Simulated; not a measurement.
# CoNd, r2SCAN: a self-consistent calculation at fixed positions

Program: an electronic-structure code (development build), plane waves with its own PAW datasets. The cell is a known structure type with other elements put in, then strained and with its atoms displaced. It was generated, and needn't be a real material.

## Input

Lengths are in Å, energies in eV and positions fractional. Keys for the starting density, mixing and convergence are left out.

```yaml
crystal:
  lattice:
    - [3.573216, -0.021576, -0.018258]
    - [-0.021576, 3.606834, 0.022703]
    - [-0.018258, 0.022703, 3.634962]
  atoms:
    - { symbol: Co, position: [0.954779, 0.998049, 0.024747], spin: 3.0 }
    - { symbol: Nd, position: [0.417881, 0.511321, 0.549078], spin: -3.0 }
kpoints:
  mp_grid: { grid: [5, 5, 5], shift: [0.0, 0.5, 0.0] }
magnetization:
  spin_polarized: true
scf:
  occupations: { method: fermi_dirac }
hamiltonian:
  pseudopotentials: { kind: paw }
  xc: r2scan
basis:
  ecutwfc: 500
```

## Result

- Free energy: -12476.8235 eV per cell, -6238.4117 eV per atom (its zero depends on the PAW datasets)
- Energy extrapolated to zero smearing: -12476.8043 eV per cell
- Valence electrons: 31
- k-points at the start of the run: 63
- Spin: collinear
- Total spin moment of the cell: about -2.7 μB

Electrons near each atom are the smooth valence density's integral over a sphere (radii in Å: Co 1.39, Nd 1.40). The spheres may overlap, only waves up to 11 Å⁻¹ are summed, and the values aren't ionic charges. The spin moments are the program's own, from other spheres that don't overlap.

| Atom | Electrons | Spin moment, μB |
|---|---|---|
| Co 1 | 16.23 | 1.63 |
| Nd 2 | 11.59 | -3.49 |

Long-wave Fourier components of the smooth valence density, as its integral over the cell times exp(-iG·r), in electrons:

| h k l | d, Å | Re | Im |
|---|---|---|---|
| 0 0 1 | 3.635 | 5.91 | 0.33 |
| 0 1 0 | 3.606 | 5.72 | 0.74 |
| 1 0 0 | 3.573 | 6.22 | -0.10 |
| 0 1 1 | 2.576 | 16.3 | -3.58 |
| 1 0 -1 | 2.561 | 13.9 | 8.70 |
| 1 -1 0 | 2.554 | 15.4 | 5.94 |
| 0 1 -1 | 2.544 | 16.3 | 3.12 |
| 1 0 1 | 2.535 | 16.3 | 2.52 |
| 1 1 0 | 2.523 | 15.5 | 5.50 |
| 1 -1 -1 | 2.105 | 6.76 | 1.27 |
| 1 1 1 | 2.074 | 6.25 | 0.90 |
| 1 -1 1 | 2.074 | 6.38 | 0.17 |
| 1 1 -1 | 2.071 | 6.27 | 1.88 |
| 0 0 2 | 1.817 | 10.3 | -4.06 |

This state isn't known to be the ground state. An open f shell has many self-consistent states, and a run often ends in a higher one.
